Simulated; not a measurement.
# PrGa, PBE: a self-consistent calculation at fixed positions

Program: an electronic-structure code (development build), plane waves with its own PAW datasets. The cell is a known structure type with other elements put in, then strained and with its atoms displaced. It was generated, and needn't be a real material.

## Input

Lengths are in Å, energies in eV and positions fractional. Keys for the starting density, mixing and convergence are left out.

```yaml
crystal:
  lattice:
    - [4.07156, -0.0223, -0.044759]
    - [-0.0223, 4.061385, 0.053853]
    - [-0.044759, 0.053853, 4.109679]
  atoms:
    - { symbol: Pr, position: [0.949747, 0.998852, 0.004666] }
    - { symbol: Ga, position: [0.502587, 0.49831, 0.420036] }
kpoints:
  mp_grid: { grid: [5, 5, 5], shift: [0.5, 0.5, 0.0] }
magnetization:
  spin_polarized: false
scf:
  occupations: { method: fermi_dirac }
  lower_state_search: "off"
hamiltonian:
  pseudopotentials: { kind: paw }
  xc: pbe
basis:
  ecutwfc: 420
```

## Result

- Free energy: -10717.3324 eV per cell, -5358.6662 eV per atom (its zero depends on the PAW datasets)
- Energy extrapolated to zero smearing: -10717.0666 eV per cell
- Valence electrons: 26
- k-points at the start of the run: 63
- Spin: not polarised

Electrons near each atom are the smooth valence density's integral over a sphere (radii in Å: Pr 1.40, Ga 1.40). The spheres may overlap, only waves up to 11 Å⁻¹ are summed, and the values aren't ionic charges.

| Atom | Electrons |
|---|---|
| Pr 1 | 10.31 |
| Ga 2 | 11.73 |

Long-wave Fourier components of the smooth valence density, as its integral over the cell times exp(-iG·r), in electrons:

| h k l | d, Å | Re | Im |
|---|---|---|---|
| 0 0 1 | 4.108 | -1.33 | -5.35 |
| 1 0 0 | 4.071 | -3.06 | 2.63 |
| 0 1 0 | 4.060 | -2.67 | -0.05 |
| 0 1 1 | 2.926 | 13.1 | 4.25 |
| 1 0 -1 | 2.923 | 12.8 | -2.60 |
| 1 -1 0 | 2.890 | 13.9 | 1.37 |
| 1 0 1 | 2.861 | 12.8 | 5.58 |
| 1 1 0 | 2.860 | 13.7 | 1.59 |
| 0 1 -1 | 2.851 | 12.9 | -3.95 |
| 1 -1 -1 | 2.402 | -2.99 | 5.28 |
| 1 1 1 | 2.350 | -3.14 | -2.57 |
| 1 1 -1 | 2.343 | -3.15 | 5.05 |
| 1 -1 1 | 2.327 | -3.23 | -2.48 |
| 0 0 2 | 2.054 | 6.49 | 5.79 |

This state isn't known to be the ground state.
